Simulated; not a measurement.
# Mg3Pt3Gd3, PBE: a self-consistent calculation at fixed positions

Program: an electronic-structure code (development build), plane waves with its own PAW datasets. The cell is a crystal's, with a point defect. It was generated, and needn't be a real material.

## Input

Lengths are in Å, energies in eV and positions fractional. Keys for the starting density, mixing and convergence are left out.

```yaml
crystal:
  lattice:
    - [7.306165, 0.010057, -0.01887]
    - [-3.644373, 6.368412, 0.013202]
    - [-0.010458, 0.002411, 4.082047]
  atoms:
    - { symbol: Mg, position: [0.765607, 0.003547, 0.523] }
    - { symbol: Pt, position: [0.246751, 0.24765, 0.532074] }
    - { symbol: Mg, position: [0.997882, 0.75337, 0.529925] }
    - { symbol: Gd, position: [0.422408, 0.992758, 0.004361] }
    - { symbol: Gd, position: [0.599343, 0.585892, 0.040505] }
    - { symbol: Gd, position: [0.019827, 0.403644, 0.003246] }
    - { symbol: Mg, position: [0.975452, 0.975347, 0.010734] }
    - { symbol: Pt, position: [0.311363, 0.651757, 0.518418] }
    - { symbol: Pt, position: [0.674971, 0.350516, 0.48129] }
kpoints:
  mp_grid: { grid: [3, 3, 5], shift: [0.5, 0.5, 0.0] }
magnetization:
  spin_polarized: false
scf:
  occupations: { method: fermi_dirac }
  lower_state_search: "off"
hamiltonian:
  pseudopotentials: { kind: paw }
  xc: pbe
basis:
  ecutwfc: 420
```

## Result

- Free energy: -71321.6369 eV per cell, -7924.6263 eV per atom (its zero depends on the PAW datasets)
- Energy extrapolated to zero smearing: -71320.3514 eV per cell
- Valence electrons: 138
- k-points at the start of the run: 23
- Spin: not polarised

Electrons near each atom are the smooth valence density's integral over a sphere (radii in Å: Mg 1.40, Pt 1.40, Gd 1.40). The spheres may overlap, only waves up to 11 Å⁻¹ are summed, and the values aren't ionic charges.

| Atom | Electrons |
|---|---|
| Mg 1 | 9.13 |
| Pt 2 | 16.91 |
| Mg 3 | 9.17 |
| Gd 4 | 15.85 |
| Gd 5 | 15.94 |
| Gd 6 | 15.92 |
| Mg 7 | 9.31 |
| Pt 8 | 17.04 |
| Pt 9 | 17.01 |

Long-wave Fourier components of the smooth valence density, as the integral over the cell of the density times exp(-iG·r), in electrons:

| h k l | d, Å | Re | Im |
|---|---|---|---|
| 0 1 0 | 6.373 | -10.9 | -5.78 |
| 1 0 0 | 6.346 | -5.00 | -6.17 |
| 1 -1 0 | 6.331 | 0.06 | 1.68 |
| 0 0 1 | 4.082 | -9.59 | 0.91 |
| 1 1 0 | 3.677 | 4.02 | -4.97 |
| 1 -2 0 | 3.669 | 6.39 | -1.62 |
| 2 -1 0 | 3.653 | 16.0 | 11.4 |
| 0 1 1 | 3.439 | 6.39 | 8.58 |
| 1 0 -1 | 3.439 | -4.41 | 2.11 |
| 1 -1 -1 | 3.439 | 1.20 | 2.85 |
| 0 1 -1 | 3.436 | 5.95 | 2.36 |
| 1 0 1 | 3.427 | 6.76 | 9.36 |
| 1 -1 1 | 3.423 | -3.58 | 1.87 |
| 0 2 0 | 3.187 | 8.30 | 3.58 |

This state isn't known to be the ground state. Spin polarisation was switched off, and a magnetic state may lie much lower.
